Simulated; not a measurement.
# Zn2Se2, r2SCAN: a self-consistent calculation at fixed positions

Program: an electronic-structure code (development build), plane waves with its own PAW datasets. The cell is strained, with displaced atoms. It was generated, and needn't be a real material.

## Input

Lengths are in Å, energies in eV and positions fractional. Keys for the starting density, mixing and convergence are left out.

```yaml
crystal:
  lattice:
    - [-2.922563, 5.375656, 2.749485]
    - [2.705622, -0.121635, 2.775814]
    - [2.801393, 2.735946, -0.217406]
  atoms:
    - { symbol: Zn, position: [0.107586, 0.355102, 0.312347] }
    - { symbol: Zn, position: [0.652569, 0.840863, 0.281286] }
    - { symbol: Se, position: [0.003274, 0.030608, 0.02383] }
    - { symbol: Se, position: [0.520077, 0.485273, 0.977799] }
kpoints:
  mp_grid: { grid: [3, 5, 5], shift: [0.0, 0.5, 0.5] }
magnetization:
  spin_polarized: false
scf:
  occupations: { method: fermi_dirac, width: 0.0443 }
  lower_state_search: "off"
hamiltonian:
  pseudopotentials: { kind: paw }
  xc: r2scan
basis:
  ecutwfc: 500
```

## Result

- Free energy: -17610.3866 eV per cell, -4402.5966 eV per atom (its zero depends on the PAW datasets)
- Energy extrapolated to zero smearing: -17610.3866 eV per cell
- Valence electrons: 56
- k-points at the start of the run: 38
- Spin: not polarised

Electrons near each atom are the smooth valence density's integral over a sphere (radii in Å: Zn 1.40, Se 1.40). The spheres may overlap, only waves up to 11 Å⁻¹ are summed, and the values aren't ionic charges.

| Atom | Electrons |
|---|---|
| Zn 1 | 11.38 |
| Zn 2 | 11.47 |
| Se 3 | 15.36 |
| Se 4 | 15.16 |

Long-wave Fourier components of the smooth valence density, as its integral over the cell times exp(-iG·r), in electrons:

| h k l | d, Å | Re | Im |
|---|---|---|---|
| 1 0 0 | 6.459 | 2.26 | 3.65 |
| 0 1 0 | 3.448 | -0.81 | -2.88 |
| 1 0 1 | 3.407 | 0.19 | -2.87 |
| 0 0 1 | 3.399 | 18.2 | -17.2 |
| 0 1 1 | 3.284 | 1.61 | -5.01 |
| 1 -1 0 | 3.255 | 26.0 | 16.3 |
| 2 0 0 | 3.229 | 21.4 | -20.1 |
| 1 1 1 | 3.071 | 24.0 | 14.0 |
| 1 1 0 | 2.865 | 4.76 | -4.87 |
| 1 -1 -1 | 2.802 | 4.13 | -1.75 |
| 2 0 1 | 2.735 | 5.47 | 2.38 |
| 1 0 -1 | 2.723 | -2.99 | 5.90 |
| 2 -1 0 | 2.560 | -2.11 | 9.01 |
| 2 1 1 | 2.445 | -1.82 | -1.54 |

This state isn't known to be the ground state.
